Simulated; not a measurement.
# Sn2Ni2N2, PBE: a self-consistent calculation at fixed positions

Program: an electronic-structure code (development build), plane waves with its own PAW datasets. The cell is a known structure type with other elements put in, then strained and with its atoms displaced. It was generated, and needn't be a real material.

## Input

Lengths are in Å, energies in eV and positions fractional. Keys for the starting density, mixing and convergence are left out.

```yaml
crystal:
  lattice:
    - [1.969529, 3.434169, -0.009963]
    - [-2.010053, 3.457566, 0.028278]
    - [-0.04834, 0.013367, 4.982119]
  atoms:
    - { symbol: Sn, position: [0.367531, 0.2903, 0.240749] }
    - { symbol: Sn, position: [0.633813, 0.649429, 0.734449] }
    - { symbol: Ni, position: [0.305629, 0.328401, 0.750543] }
    - { symbol: Ni, position: [0.621693, 0.69469, 0.24093] }
    - { symbol: "N", position: [0.015135, 0.008017, 0.987698] }
    - { symbol: "N", position: [0.071255, 0.995766, 0.511135] }
kpoints:
  mp_grid: { grid: [5, 5, 4], shift: [0.5, 0.5, 0.5] }
magnetization:
  spin_polarized: false
scf:
  occupations: { method: fermi_dirac }
  lower_state_search: "off"
hamiltonian:
  pseudopotentials: { kind: paw }
  xc: pbe
basis:
  ecutwfc: 420
```

## Result

- Free energy: -24485.3072 eV per cell, -4080.8845 eV per atom (its zero depends on the PAW datasets)
- Energy extrapolated to zero smearing: -24485.2446 eV per cell
- Valence electrons: 74
- k-points at the start of the run: 50
- Spin: not polarised

Electrons near each atom are the smooth valence density's integral over a sphere (radii in Å: Sn 1.40, Ni 1.38, N 1.02). The spheres may overlap, only waves up to 11 Å⁻¹ are summed, and the values aren't ionic charges.

| Atom | Electrons |
|---|---|
| Sn 1 | 12.88 |
| Sn 2 | 12.81 |
| Ni 3 | 18.29 |
| Ni 4 | 18.40 |
| N 5 | 4.51 |
| N 6 | 4.59 |

Long-wave Fourier components of the smooth valence density, as its integral over the cell times exp(-iG·r), in electrons:

| h k l | d, Å | Re | Im |
|---|---|---|---|
| 0 0 1 | 4.981 | 0.52 | 0.62 |
| 0 1 0 | 3.463 | -12.1 | -0.67 |
| 1 1 0 | 3.446 | -15.3 | -5.69 |
| 1 0 0 | 3.428 | -20.5 | -5.42 |
| 0 1 1 | 2.870 | 10.5 | -4.63 |
| 1 0 -1 | 2.843 | -10.4 | -4.91 |
| 1 1 1 | 2.841 | -8.13 | 0.90 |
| 1 1 -1 | 2.827 | 7.74 | 1.69 |
| 0 1 -1 | 2.818 | -10.5 | 3.32 |
| 1 0 1 | 2.806 | 10.2 | 6.16 |
| 0 0 2 | 2.491 | -32.5 | -3.37 |
| 0 1 2 | 2.041 | 18.6 | 1.44 |
| 1 0 -2 | 2.029 | 21.1 | -0.38 |
| 1 1 2 | 2.023 | 17.4 | 2.35 |

This state isn't known to be the ground state.
